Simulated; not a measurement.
# Cu6Tm10, PBE: a self-consistent calculation at fixed positions

Program: an electronic-structure code (development build), plane waves with its own PAW datasets. The cell is a known structure type with other elements put in, then strained and with its atoms displaced. It was generated, and needn't be a real material.

## Input

Lengths are in Å, energies in eV and positions fractional. Keys for the starting density, mixing and convergence are left out.

```yaml
crystal:
  lattice:
    - [-0.139682, 7.427958, 0.05607]
    - [7.814105, -0.139682, 0.240079]
    - [3.608604, 3.590747, -6.951431]
  atoms:
    - { symbol: Cu, position: [0.23774, 0.270691, 0.497115] }
    - { symbol: Cu, position: [0.777364, 0.746775, 0.483307] }
    - { symbol: Tm, position: [0.016279, 0.006397, 0.987531] }
    - { symbol: Tm, position: [0.484133, 0.470958, 0.013222] }
    - { symbol: Tm, position: [0.827581, 0.330893, 0.710504] }
    - { symbol: Tm, position: [0.310323, 0.466653, 0.71401] }
    - { symbol: Tm, position: [0.471591, 0.983121, 0.69414] }
    - { symbol: Tm, position: [0.975023, 0.831273, 0.712277] }
    - { symbol: Tm, position: [0.696888, 0.521199, 0.302183] }
    - { symbol: Tm, position: [0.167667, 0.688899, 0.2798] }
    - { symbol: Tm, position: [0.029092, 0.183745, 0.302662] }
    - { symbol: Tm, position: [0.489247, 0.995366, 0.316021] }
    - { symbol: Cu, position: [0.877233, 0.380104, 0.997008] }
    - { symbol: Cu, position: [0.394786, 0.11108, 0.029965] }
    - { symbol: Cu, position: [0.113468, 0.622628, 0.979158] }
    - { symbol: Cu, position: [0.642493, 0.898417, 0.001116] }
kpoints:
  mp_grid: { grid: [3, 3, 3], shift: [0.0, 0.5, 0.5] }
magnetization:
  spin_polarized: false
scf:
  occupations: { method: fermi_dirac }
  lower_state_search: "off"
hamiltonian:
  pseudopotentials: { kind: paw }
  xc: pbe
basis:
  ecutwfc: 420
```

## Result

- Free energy: -168867.3974 eV per cell, -10554.2123 eV per atom (its zero depends on the PAW datasets)
- Energy extrapolated to zero smearing: -168865.5561 eV per cell
- Valence electrons: 344
- k-points at the start of the run: 14
- Spin: not polarised

Electrons near each atom are the smooth valence density's integral over a sphere (radii in Å: Cu 1.40, Tm 1.40). The spheres may overlap, only waves up to 11 Å⁻¹ are summed, and the values aren't ionic charges.

| Atom | Electrons |
|---|---|
| Cu 1 | 18.34 |
| Cu 2 | 18.31 |
| Tm 3 | 20.90 |
| Tm 4 | 20.86 |
| Tm 5 | 20.84 |
| Tm 6 | 20.80 |
| Tm 7 | 20.82 |
| Tm 8 | 20.83 |
| Tm 9 | 20.81 |
| Tm 10 | 20.82 |
| Tm 11 | 20.85 |
| Tm 12 | 20.89 |
| Cu 13 | 18.45 |
| Cu 14 | 18.53 |
| Cu 15 | 18.51 |
| Cu 16 | 18.43 |

Long-wave Fourier components of the smooth valence density, as its integral over the cell times exp(-iG·r), in electrons:

| h k l | d, Å | Re | Im |
|---|---|---|---|
| 0 0 1 | 7.088 | 29.6 | -1.76 |
| 0 1 0 | 7.023 | 1.04 | -3.65 |
| 0 1 1 | 6.657 | 3.71 | -4.65 |
| 1 0 0 | 6.622 | 10.9 | -5.71 |
| 1 0 1 | 6.532 | -1.54 | 5.74 |
| 1 -1 0 | 5.480 | -1.00 | -9.35 |
| 1 1 1 | 5.279 | 1.65 | 17.4 |
| 1 -1 1 | 4.404 | -28.4 | -2.76 |
| 1 1 0 | 4.350 | -28.6 | 2.16 |
| 1 -1 -1 | 4.270 | -15.0 | -1.08 |
| 0 1 -1 | 4.160 | -3.71 | -1.58 |
| 1 1 2 | 4.127 | -18.0 | 11.7 |
| 1 0 -1 | 4.017 | 1.72 | -6.20 |
| 1 0 2 | 3.957 | -9.96 | 20.2 |

This state isn't known to be the ground state.
